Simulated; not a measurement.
# SrI2NiO5, r2SCAN: a self-consistent calculation at fixed positions

Program: an electronic-structure code (development build), plane waves with its own PAW datasets. The cell is a known structure type with other elements put in, at an estimated volume. It was generated, and needn't be a real material.

## Input

Lengths are in Å, energies in eV and positions fractional. Keys for the starting density, mixing and convergence are left out.

```yaml
crystal:
  lattice:
    - [0.0, 6.188383, 0.0]
    - [3.994491, 0.0, 0.0]
    - [1.997245, 3.094192, -6.076237]
  atoms:
    - { symbol: Sr, position: [0.0, 0.0, 0.0] }
    - { symbol: I, position: [0.7023, 0.2023, 0.5954] }
    - { symbol: I, position: [0.2977, 0.7977, 0.4046] }
    - { symbol: Ni, position: [0.5, 0.5, 0.0] }
    - { symbol: O, position: [0.112, 0.356, 0.288] }
    - { symbol: O, position: [0.6, 0.356, 0.288] }
    - { symbol: O, position: [0.888, 0.644, 0.712] }
    - { symbol: O, position: [0.4, 0.644, 0.712] }
    - { symbol: O, position: [0.5, 0.0, 0.0] }
kpoints:
  mp_grid: { grid: [3, 5, 3], shift: [0.0, 0.0, 0.0] }
magnetization:
  spin_polarized: false
scf:
  occupations: { method: fermi_dirac }
  lower_state_search: "off"
hamiltonian:
  pseudopotentials: { kind: paw }
  xc: r2scan
basis:
  ecutwfc: 500
```

## Result

- Free energy: -27288.3715 eV per cell, -3032.0413 eV per atom (its zero depends on the PAW datasets)
- Energy extrapolated to zero smearing: -27288.2636 eV per cell
- Valence electrons: 92
- k-points at the start of the run: 16
- Spin: not polarised

Electrons near each atom are the smooth valence density's integral over a sphere (radii in Å: Sr 1.40, I 1.40, Ni 1.38, O 0.95). The spheres may overlap, only waves up to 11 Å⁻¹ are summed, and the values aren't ionic charges.

| Atom | Electrons |
|---|---|
| Sr 1 | 7.87 |
| I 2 | 14.73 |
| I 3 | 14.73 |
| Ni 4 | 17.39 |
| O 5 | 5.44 |
| O 6 | 5.44 |
| O 7 | 5.44 |
| O 8 | 5.44 |
| O 9 | 5.58 |

Long-wave Fourier components of the smooth valence density, as its integral over the cell times exp(-iG·r), in electrons:

| h k l | d, Å | Re | Im |
|---|---|---|---|
| 0 0 1 | 6.076 | 0.61 | 0.00 |
| 1 0 0 | 5.515 | -23.3 | 0.00 |
| 1 0 1 | 5.515 | -23.3 | 0.00 |
| 0 1 0 | 3.795 | -9.55 | 0.00 |
| 0 1 1 | 3.795 | -9.55 | 0.00 |
| 1 0 2 | 3.389 | 4.00 | 0.00 |
| 1 0 -1 | 3.389 | 4.00 | 0.00 |
| 1 1 1 | 3.356 | -6.47 | 0.00 |
| 1 -1 0 | 3.356 | -6.47 | 0.00 |
| 2 0 1 | 3.094 | 25.2 | 0.00 |
| 0 0 2 | 3.038 | 14.2 | 0.00 |
| 1 1 0 | 2.938 | 29.4 | 0.00 |
| 1 -1 1 | 2.938 | 29.4 | 0.00 |
| 1 -1 -1 | 2.938 | 29.4 | 0.00 |

This state isn't known to be the ground state.
